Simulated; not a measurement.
# Dy4Ge8Ni4, r2SCAN: a self-consistent calculation at fixed positions

Program: an electronic-structure code (development build), plane waves with its own PAW datasets. The cell is a slab in vacuum. It was generated, and needn't be a real material.

## Input

Lengths are in Å, energies in eV and positions fractional. Keys for the starting density, mixing and convergence are left out.

```yaml
crystal:
  lattice:
    - [4.361053, 0.0, 0.0]
    - [-0.005662, 8.818878, 0.0]
    - [0.0, 0.0, 16.330133]
  atoms:
    - { symbol: Dy, position: [0.269525, 0.785061, 0.032346] }
    - { symbol: Dy, position: [0.268669, 0.808094, 0.444121] }
    - { symbol: Dy, position: [0.321221, 0.593358, 0.248861] }
    - { symbol: Dy, position: [0.210524, 0.01979, 0.242909] }
    - { symbol: Ge, position: [0.768261, 0.282159, 0.315594] }
    - { symbol: Ge, position: [0.760872, 0.220454, 0.160469] }
    - { symbol: Ge, position: [0.77385, 0.786609, 0.170052] }
    - { symbol: Ge, position: [0.731264, 0.78488, 0.321474] }
    - { symbol: Ge, position: [0.250466, 0.39616, 0.040703] }
    - { symbol: Ge, position: [0.235114, 0.089121, 0.061811] }
    - { symbol: Ge, position: [0.249729, 0.151448, 0.43899] }
    - { symbol: Ge, position: [0.284806, 0.467053, 0.439726] }
    - { symbol: Ni, position: [0.819132, 0.026064, 0.402364] }
    - { symbol: Ni, position: [0.780184, 0.56717, 0.396656] }
    - { symbol: Ni, position: [0.750246, 0.521004, 0.089886] }
    - { symbol: Ni, position: [0.789215, 0.990962, 0.08994] }
kpoints:
  mp_grid: { grid: [4, 2, 1], shift: [0.5, 0.5, 0.0] }
magnetization:
  spin_polarized: false
scf:
  occupations: { method: fermi_dirac }
  lower_state_search: standard
hamiltonian:
  pseudopotentials: { kind: paw }
  xc: r2scan
basis:
  ecutwfc: 500
```

## Result

- Free energy: -100259.3645 eV per cell, -6266.2103 eV per atom (its zero depends on the PAW datasets)
- Energy extrapolated to zero smearing: -100258.6386 eV per cell
- Valence electrons: 264
- k-points at the start of the run: 4
- Spin: not polarised

Electrons near each atom are the smooth valence density's integral over a sphere (radii in Å: Dy 1.40, Ge 1.40, Ni 1.38). The spheres may overlap, only waves up to 11 Å⁻¹ are summed, and the values aren't ionic charges.

| Atom | Electrons |
|---|---|
| Dy 1 | 17.79 |
| Dy 2 | 17.82 |
| Dy 3 | 17.80 |
| Dy 4 | 17.79 |
| Ge 5 | 12.70 |
| Ge 6 | 12.86 |
| Ge 7 | 13.24 |
| Ge 8 | 13.30 |
| Ge 9 | 12.64 |
| Ge 10 | 13.10 |
| Ge 11 | 12.78 |
| Ge 12 | 12.78 |
| Ni 13 | 17.63 |
| Ni 14 | 17.64 |
| Ni 15 | 17.34 |
| Ni 16 | 18.03 |

Long-wave Fourier components of the smooth valence density, as the integral over the cell of the density times exp(-iG·r), in electrons:

| h k l | d, Å | Re | Im |
|---|---|---|---|
| 0 0 1 | 16.330 | 6.11 | -158 |
| 0 1 0 | 8.819 | 16.2 | 22.1 |
| 0 0 2 | 8.165 | 29.5 | 3.82 |
| 0 1 1 | 7.760 | 17.3 | -12.9 |
| 0 1 -1 | 7.760 | -7.57 | 8.79 |
| 0 1 2 | 5.991 | -6.21 | -7.01 |
| 0 1 -2 | 5.991 | 5.50 | 9.49 |
| 0 0 3 | 5.443 | 11.9 | -90.8 |
| 0 1 3 | 4.632 | -8.60 | -0.59 |
| 0 1 -3 | 4.632 | -7.76 | 9.71 |
| 0 2 0 | 4.409 | 24.5 | -15.6 |
| 1 0 0 | 4.361 | 7.88 | 1.06 |
| 0 2 1 | 4.257 | -15.4 | -1.94 |
| 0 2 -1 | 4.257 | 20.9 | 24.4 |

This state isn't known to be the ground state. Spin polarisation was switched off, and a magnetic state may lie much lower.
